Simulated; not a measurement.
# LuMn6Ge6, PBE: a self-consistent calculation at fixed positions

Program: an electronic-structure code (development build), plane waves with its own PAW datasets. The cell is a slab in vacuum. It was generated, and needn't be a real material.

## Input

Lengths are in Å, energies in eV and positions fractional. Keys for the starting density, mixing and convergence are left out.

```yaml
crystal:
  lattice:
    - [8.334917, 0.0, 0.0]
    - [3.5e-05, 5.330902, 0.0]
    - [0.0, 0.0, 13.106448]
  atoms:
    - { symbol: Lu, position: [0.006452, 0.428264, 0.305516] }
    - { symbol: Mn, position: [0.23896, 0.66939, 0.115395] }
    - { symbol: Mn, position: [0.24095, 0.920951, 0.29537] }
    - { symbol: Mn, position: [0.246869, 0.157054, 0.113788] }
    - { symbol: Mn, position: [0.740292, 0.189346, 0.123857] }
    - { symbol: Mn, position: [0.755772, 0.888776, 0.303625] }
    - { symbol: Mn, position: [0.758954, 0.649355, 0.12524] }
    - { symbol: Ge, position: [0.504324, 0.409348, 0.059225] }
    - { symbol: Ge, position: [0.487043, 0.892022, 0.176364] }
    - { symbol: Ge, position: [0.986917, 0.400246, 0.059882] }
    - { symbol: Ge, position: [0.015319, 0.91807, 0.1805] }
    - { symbol: Ge, position: [0.355808, 0.410657, 0.298325] }
    - { symbol: Ge, position: [0.643289, 0.404178, 0.292547] }
kpoints:
  mp_grid: { grid: [2, 4, 1], shift: [0.0, 0.5, 0.0] }
magnetization:
  spin_polarized: false
scf:
  occupations: { method: fermi_dirac }
  lower_state_search: "off"
hamiltonian:
  pseudopotentials: { kind: paw }
  xc: pbe
basis:
  ecutwfc: 420
```

## Result

- Free energy: -63885.1938 eV per cell, -4914.2457 eV per atom (its zero depends on the PAW datasets)
- Energy extrapolated to zero smearing: -63884.7412 eV per cell
- Valence electrons: 199
- k-points at the start of the run: 4
- Spin: not polarised

Electrons near each atom are the smooth valence density's integral over a sphere (radii in Å: Lu 1.40, Mn 1.40, Ge 1.40). The spheres may overlap, only waves up to 11 Å⁻¹ are summed, and the values aren't ionic charges.

| Atom | Electrons |
|---|---|
| Lu 1 | 22.72 |
| Mn 2 | 14.43 |
| Mn 3 | 14.26 |
| Mn 4 | 14.43 |
| Mn 5 | 14.48 |
| Mn 6 | 14.07 |
| Mn 7 | 14.46 |
| Ge 8 | 12.79 |
| Ge 9 | 12.90 |
| Ge 10 | 12.87 |
| Ge 11 | 13.12 |
| Ge 12 | 12.83 |
| Ge 13 | 12.91 |

Long-wave Fourier components of the smooth valence density, as its integral over the cell times exp(-iG·r), in electrons:

| h k l | d, Å | Re | Im |
|---|---|---|---|
| 0 0 1 | 13.106 | 55.2 | -152 |
| 1 0 0 | 8.335 | 9.54 | -1.91 |
| 1 0 1 | 7.033 | -4.42 | -9.25 |
| 1 0 -1 | 7.033 | -1.78 | 7.51 |
| 0 0 2 | 6.553 | -54.7 | -47.8 |
| 0 1 0 | 5.331 | -20.2 | -9.17 |
| 1 0 2 | 5.152 | -5.89 | 5.73 |
| 1 0 -2 | 5.152 | -4.87 | -5.39 |
| 0 1 1 | 4.938 | -6.36 | 2.72 |
| 0 1 -1 | 4.938 | -4.31 | -13.0 |
| 1 1 0 | 4.491 | -3.19 | -7.40 |
| 1 -1 0 | 4.491 | -6.67 | -6.24 |
| 0 0 3 | 4.369 | 11.0 | -13.6 |
| 1 1 1 | 4.248 | 0.66 | -0.80 |

This state isn't known to be the ground state.
